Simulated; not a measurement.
# Cu2Si2Eu2, r2SCAN: a self-consistent calculation at fixed positions

Program: an electronic-structure code (development build), plane waves with its own PAW datasets. The cell is a known structure type with other elements put in, then strained and with its atoms displaced. It was generated, and needn't be a real material.

## Input

Lengths are in Å, energies in eV and positions fractional. Keys for the starting density, mixing and convergence are left out.

```yaml
crystal:
  lattice:
    - [4.184269, 0.002388, 0.024496]
    - [-2.090067, 3.619331, -0.003618]
    - [0.04355, 0.017717, 7.448681]
  atoms:
    - { symbol: Cu, position: [0.338366, 0.720869, 0.234355] }
    - { symbol: Cu, position: [0.69849, 0.340319, 0.765978] }
    - { symbol: Si, position: [0.304567, 0.64925, 0.769974] }
    - { symbol: Si, position: [0.673014, 0.293008, 0.235644] }
    - { symbol: Eu, position: [0.994296, 0.00659, 0.951099] }
    - { symbol: Eu, position: [0.015512, 0.987804, 0.495969] }
kpoints:
  mp_grid: { grid: [5, 5, 3], shift: [0.5, 0.5, 0.0] }
magnetization:
  spin_polarized: false
scf:
  occupations: { method: fermi_dirac }
  lower_state_search: standard
hamiltonian:
  pseudopotentials: { kind: paw }
  xc: r2scan
basis:
  ecutwfc: 500
```

## Result

- Free energy: -32088.5026 eV per cell, -5348.0838 eV per atom (its zero depends on the PAW datasets)
- Energy extrapolated to zero smearing: -32088.4266 eV per cell
- Valence electrons: 80
- k-points at the start of the run: 38
- Spin: not polarised

Electrons near each atom are the smooth valence density's integral over a sphere (radii in Å: Cu 1.40, Si 1.40, Eu 1.40). The spheres may overlap, only waves up to 11 Å⁻¹ are summed, and the values aren't ionic charges.

| Atom | Electrons |
|---|---|
| Cu 1 | 18.84 |
| Cu 2 | 18.96 |
| Si 3 | 3.72 |
| Si 4 | 3.58 |
| Eu 5 | 14.89 |
| Eu 6 | 14.71 |

Long-wave Fourier components of the smooth valence density, as the integral over the cell of the density times exp(-iG·r), in electrons:

| h k l | d, Å | Re | Im |
|---|---|---|---|
| 0 0 1 | 7.448 | 3.64 | 4.18 |
| 0 0 2 | 3.724 | -14.1 | 7.44 |
| 1 0 0 | 3.624 | 7.53 | 0.74 |
| 1 -1 0 | 3.621 | -1.77 | -2.45 |
| 0 1 0 | 3.620 | 9.43 | 2.32 |
| 1 0 1 | 3.275 | -26.5 | 7.70 |
| 1 -1 1 | 3.267 | 16.8 | 7.21 |
| 0 1 1 | 3.262 | 23.5 | -3.99 |
| 0 1 -1 | 3.250 | -26.9 | 2.04 |
| 1 -1 -1 | 3.247 | -22.0 | -2.33 |
| 1 0 -1 | 3.243 | 22.8 | -4.75 |
| 1 0 2 | 2.614 | 22.2 | 3.92 |
| 1 -1 2 | 2.606 | 37.3 | 5.82 |
| 0 1 2 | 2.602 | 29.9 | 2.69 |

This state isn't known to be the ground state. Spin polarisation was switched off, and a magnetic state may lie much lower.
